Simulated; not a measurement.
# Fe, PBE: a self-consistent calculation at fixed positions

Program: an electronic-structure code (development build), plane waves with its own PAW datasets. The cell is a known structure type with other elements put in, at an estimated volume. It was generated, and needn't be a real material.

## Input

Lengths are in Å, energies in eV and positions fractional. Keys for the starting density, mixing and convergence are left out.

```yaml
crystal:
  lattice:
    - [0.0, 1.8102, 1.8102]
    - [1.8102, 0.0, 1.8102]
    - [1.8102, 1.8102, 0.0]
  atoms:
    - { symbol: Fe, position: [0.0, 0.0, 0.0] }
kpoints:
  mp_grid: { grid: [8, 8, 8], shift: [0.0, 0.0, 0.0] }
magnetization:
  spin_polarized: false
scf:
  occupations: { method: fermi_dirac }
  lower_state_search: "off"
hamiltonian:
  pseudopotentials: { kind: paw }
  xc: pbe
basis:
  ecutwfc: 420
```

## Result

- Free energy: -4480.1981 eV per cell, -4480.1981 eV per atom (its zero depends on the PAW datasets)
- Energy extrapolated to zero smearing: -4480.1655 eV per cell
- Valence electrons: 16
- k-points at the start of the run: 29
- Spin: not polarised

Electrons near each atom are the smooth valence density's integral over a sphere (radii in Å: Fe 1.40). The spheres may overlap, only waves up to 11 Å⁻¹ are summed, and the values aren't ionic charges.

| Atom | Electrons |
|---|---|
| Fe 1 | 15.93 |

Long-wave Fourier components of the smooth valence density, as its integral over the cell times exp(-iG·r), in electrons:

| h k l | d, Å | Re | Im |
|---|---|---|---|
| 1 1 1 | 2.090 | 8.69 | 0.00 |
| 0 0 1 | 2.090 | 8.69 | 0.00 |
| 0 1 0 | 2.090 | 8.69 | 0.00 |
| 1 0 0 | 2.090 | 8.69 | 0.00 |
| 0 1 1 | 1.810 | 7.51 | 0.00 |
| 1 0 1 | 1.810 | 7.51 | 0.00 |
| 1 1 0 | 1.810 | 7.51 | 0.00 |
| 1 2 1 | 1.280 | 4.53 | 0.00 |
| 2 1 1 | 1.280 | 4.53 | 0.00 |
| 0 1 -1 | 1.280 | 4.53 | 0.00 |
| 1 0 -1 | 1.280 | 4.53 | 0.00 |
| 1 1 2 | 1.280 | 4.53 | 0.00 |
| 1 -1 0 | 1.280 | 4.53 | 0.00 |
| 0 2 1 | 1.092 | 3.15 | 0.00 |

This state isn't known to be the ground state.
